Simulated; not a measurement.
# IrRb2F6, PBE: a self-consistent calculation at fixed positions

Program: an electronic-structure code (development build), plane waves with its own PAW datasets. The cell is strained, with displaced atoms. It was generated, and needn't be a real material.

## Input

Lengths are in Å, energies in eV and positions fractional. Keys for the starting density, mixing and convergence are left out.

```yaml
crystal:
  lattice:
    - [2.882217, 5.047045, -0.035457]
    - [-2.85944, 5.033895, -0.086359]
    - [0.040862, -0.056458, 4.725432]
  atoms:
    - { symbol: Ir, position: [0.008098, 0.9842, 0.501434] }
    - { symbol: Rb, position: [0.662911, 0.6735, 0.199393] }
    - { symbol: Rb, position: [0.32834, 0.325127, 0.807861] }
    - { symbol: F, position: [0.15304, 0.164023, 0.279066] }
    - { symbol: F, position: [0.69434, 0.147895, 0.283167] }
    - { symbol: F, position: [0.162145, 0.683161, 0.274818] }
    - { symbol: F, position: [0.310318, 0.844247, 0.722895] }
    - { symbol: F, position: [0.836375, 0.842891, 0.718922] }
    - { symbol: F, position: [0.840696, 0.309275, 0.721936] }
kpoints:
  mp_grid: { grid: [4, 4, 4], shift: [0.0, 0.0, 0.0] }
magnetization:
  spin_polarized: false
scf:
  occupations: { method: tetrahedron }
  lower_state_search: "off"
hamiltonian:
  pseudopotentials: { kind: paw }
  xc: pbe
basis:
  ecutwfc: 420
```

## Result

- Free energy: -23322.2567 eV per cell, -2591.3619 eV per atom (its zero depends on the PAW datasets)
- Valence electrons: 77
- k-points at the start of the run: 36
- Spin: not polarised

Electrons near each atom are the smooth valence density's integral over a sphere (radii in Å: Ir 1.40, Rb 1.40, F 0.96). The spheres may overlap, only waves up to 11 Å⁻¹ are summed, and the values aren't ionic charges.

| Atom | Electrons |
|---|---|
| Ir 1 | 17.20 |
| Rb 2 | 7.48 |
| Rb 3 | 7.48 |
| F 4 | 6.72 |
| F 5 | 6.76 |
| F 6 | 6.80 |
| F 7 | 6.79 |
| F 8 | 6.75 |
| F 9 | 6.75 |

Long-wave Fourier components of the smooth valence density, as its integral over the cell times exp(-iG·r), in electrons:

| h k l | d, Å | Re | Im |
|---|---|---|---|
| 1 1 0 | 5.039 | 15.6 | 0.52 |
| 1 0 0 | 4.999 | 16.3 | -0.60 |
| 0 1 0 | 4.978 | 16.8 | 1.17 |
| 0 0 1 | 4.724 | -15.8 | 0.03 |
| 1 1 -1 | 3.489 | -14.8 | -0.62 |
| 0 1 -1 | 3.474 | -13.9 | -1.44 |
| 1 0 1 | 3.439 | -14.6 | -0.13 |
| 1 0 -1 | 3.428 | -13.2 | -0.02 |
| 1 1 1 | 3.406 | -13.1 | -0.53 |
| 0 1 1 | 3.381 | -14.2 | -0.63 |
| 2 1 0 | 2.906 | 7.01 | 0.08 |
| 1 2 0 | 2.893 | 6.79 | 1.75 |
| 1 -1 0 | 2.870 | 6.90 | 0.12 |
| 2 2 0 | 2.520 | -7.97 | 0.30 |

This state isn't known to be the ground state.
